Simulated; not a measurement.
# Ag2Sc2O4, a composed functional: a self-consistent calculation at fixed positions

Program: an electronic-structure code (development build), plane waves with its own PAW datasets. The cell is disordered. It was generated, and needn't be a real material.

## Input

Lengths are in Å, energies in eV and positions fractional. Keys for the starting density, mixing and convergence are left out.

```yaml
crystal:
  lattice:
    - [5.18197, -0.064527, -0.667013]
    - [-0.623917, 5.190176, -0.479816]
    - [-0.129603, -0.130663, 4.621138]
  atoms:
    - { symbol: Ag, position: [0.133655, 0.850844, 0.866003] }
    - { symbol: Ag, position: [0.813824, 0.018337, 0.329674] }
    - { symbol: Sc, position: [0.175496, 0.499828, 0.327062] }
    - { symbol: Sc, position: [0.533104, 0.308585, 0.88421] }
    - { symbol: O, position: [0.692828, 0.767567, 0.875386] }
    - { symbol: O, position: [0.688543, 0.635443, 0.499409] }
    - { symbol: O, position: [0.481826, 0.878769, 0.587867] }
    - { symbol: O, position: [0.390471, 0.106374, 0.308013] }
kpoints:
  mp_grid: { grid: [4, 4, 4], shift: [0.5, 0.0, 0.0] }
magnetization:
  spin_polarized: false
scf:
  occupations: { method: fermi_dirac, width: 0.0127 }
  lower_state_search: "off"
hamiltonian:
  pseudopotentials: { kind: paw }
  xc:
    exchange: { pbe: { weight: 1.0, kappa: 0.715, mu: 0.2324 } }
    correlation: pbe
basis:
  ecutwfc: 420
```

## Result

- Free energy: -21735.4769 eV per cell, -2716.9346 eV per atom (its zero depends on the PAW datasets)
- Energy extrapolated to zero smearing: -21735.4753 eV per cell
- Valence electrons: 84
- k-points at the start of the run: 32
- Spin: not polarised

Electrons near each atom are the smooth valence density's integral over a sphere (radii in Å: Ag 1.40, Sc 1.40, O 0.95). The spheres may overlap, only waves up to 11 Å⁻¹ are summed, and the values aren't ionic charges.

| Atom | Electrons |
|---|---|
| Ag 1 | 18.00 |
| Ag 2 | 18.04 |
| Sc 3 | 9.28 |
| Sc 4 | 9.26 |
| O 5 | 5.45 |
| O 6 | 5.44 |
| O 7 | 5.46 |
| O 8 | 5.47 |

Long-wave Fourier components of the smooth valence density, as the integral over the cell of the density times exp(-iG·r), in electrons:

| h k l | d, Å | Re | Im |
|---|---|---|---|
| 0 1 0 | 5.163 | 19.3 | 12.9 |
| 1 0 0 | 5.112 | -0.74 | 2.90 |
| 0 0 1 | 4.526 | -2.62 | -2.43 |
| 1 -1 0 | 3.915 | 3.10 | -2.33 |
| 1 0 -1 | 3.719 | -4.19 | -3.55 |
| 0 1 -1 | 3.661 | 13.1 | 4.38 |
| 1 1 0 | 3.404 | 6.70 | 16.0 |
| 0 1 1 | 3.194 | -13.1 | -1.31 |
| 1 0 1 | 3.133 | 9.30 | -13.1 |
| 1 1 -1 | 3.034 | -0.44 | -5.40 |
| 1 -1 -1 | 3.002 | -21.5 | -18.7 |
| 1 -1 1 | 2.922 | 22.2 | -18.8 |
| 0 2 0 | 2.582 | 5.80 | 8.68 |
| 2 0 0 | 2.556 | -8.38 | -10.1 |

This state isn't known to be the ground state.
